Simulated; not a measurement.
# Sr2GaTaO6, PBE: a self-consistent calculation at fixed positions

Program: an electronic-structure code (development build), plane waves with its own PAW datasets. The cell matches entry 2100516 of the Crystallography Open Database, at 1.011 times its volume per atom.

## Input

Lengths are in Å, energies in eV and positions fractional. Keys for the starting density, mixing and convergence are left out.

```yaml
crystal:
  lattice:
    - [0.0, 5.595592, 0.0]
    - [5.595592, 0.0, 0.0]
    - [2.797796, 2.797796, -3.961746]
  atoms:
    - { symbol: Sr, position: [0.75, 0.25, 0.5] }
    - { symbol: Sr, position: [0.25, 0.75, 0.5] }
    - { symbol: Ga, position: [0.0, 0.0, 0.0] }
    - { symbol: Ta, position: [0.5, 0.5, 0.0] }
    - { symbol: O, position: [0.2499, 0.2499, 0.5002] }
    - { symbol: O, position: [0.7501, 0.7501, 0.4998] }
    - { symbol: O, position: [0.2327, 0.2671, 0.0] }
    - { symbol: O, position: [0.2671, 0.7673, 0.0] }
    - { symbol: O, position: [0.7673, 0.7329, 0.0] }
    - { symbol: O, position: [0.7329, 0.2327, 0.0] }
kpoints:
  mp_grid: { grid: [4, 4, 5], shift: [0.0, 0.0, 0.5] }
magnetization:
  spin_polarized: false
scf:
  occupations: { method: fermi_dirac }
  lower_state_search: "off"
hamiltonian:
  pseudopotentials: { kind: paw }
  xc: pbe
basis:
  ecutwfc: 420
```

## Result

- Free energy: -24220.9577 eV per cell, -2422.0958 eV per atom (its zero depends on the PAW datasets)
- Energy extrapolated to zero smearing: -24220.9577 eV per cell
- Valence electrons: 82
- k-points at the start of the run: 42
- Spin: not polarised

Electrons near each atom are the smooth valence density's integral over a sphere (radii in Å: Sr 1.40, Ga 1.40, Ta 1.40, O 0.95). The spheres may overlap, only waves up to 11 Å⁻¹ are summed, and the values aren't ionic charges.

| Atom | Electrons |
|---|---|
| Sr 1 | 8.04 |
| Sr 2 | 8.04 |
| Ga 3 | 12.90 |
| Ta 4 | 11.99 |
| O 5 | 5.77 |
| O 6 | 5.77 |
| O 7 | 5.76 |
| O 8 | 5.76 |
| O 9 | 5.76 |
| O 10 | 5.76 |

Long-wave Fourier components of the smooth valence density, as the integral over the cell of the density times exp(-iG·r), in electrons:

| h k l | d, Å | Re | Im |
|---|---|---|---|
| 0 1 0 | 4.571 | 1.53 | 0.00 |
| 0 1 1 | 4.571 | 1.53 | 0.00 |
| 1 0 0 | 4.571 | 1.53 | 0.00 |
| 1 0 1 | 4.571 | 1.53 | 0.00 |
| 0 0 1 | 3.962 | 16.6 | 0.00 |
| 1 1 1 | 3.957 | 16.4 | 0.00 |
| 1 -1 0 | 3.957 | 16.4 | 0.00 |
| 1 1 0 | 2.800 | 14.2 | 0.00 |
| 1 1 2 | 2.800 | 14.2 | 0.00 |
| 1 -1 1 | 2.800 | 14.2 | 0.00 |
| 1 -1 -1 | 2.800 | 14.2 | 0.00 |
| 0 2 1 | 2.798 | 14.8 | 0.00 |
| 2 0 1 | 2.798 | 14.8 | 0.00 |
| 0 1 2 | 2.389 | 3.15 | 0.00 |

This state isn't known to be the ground state.
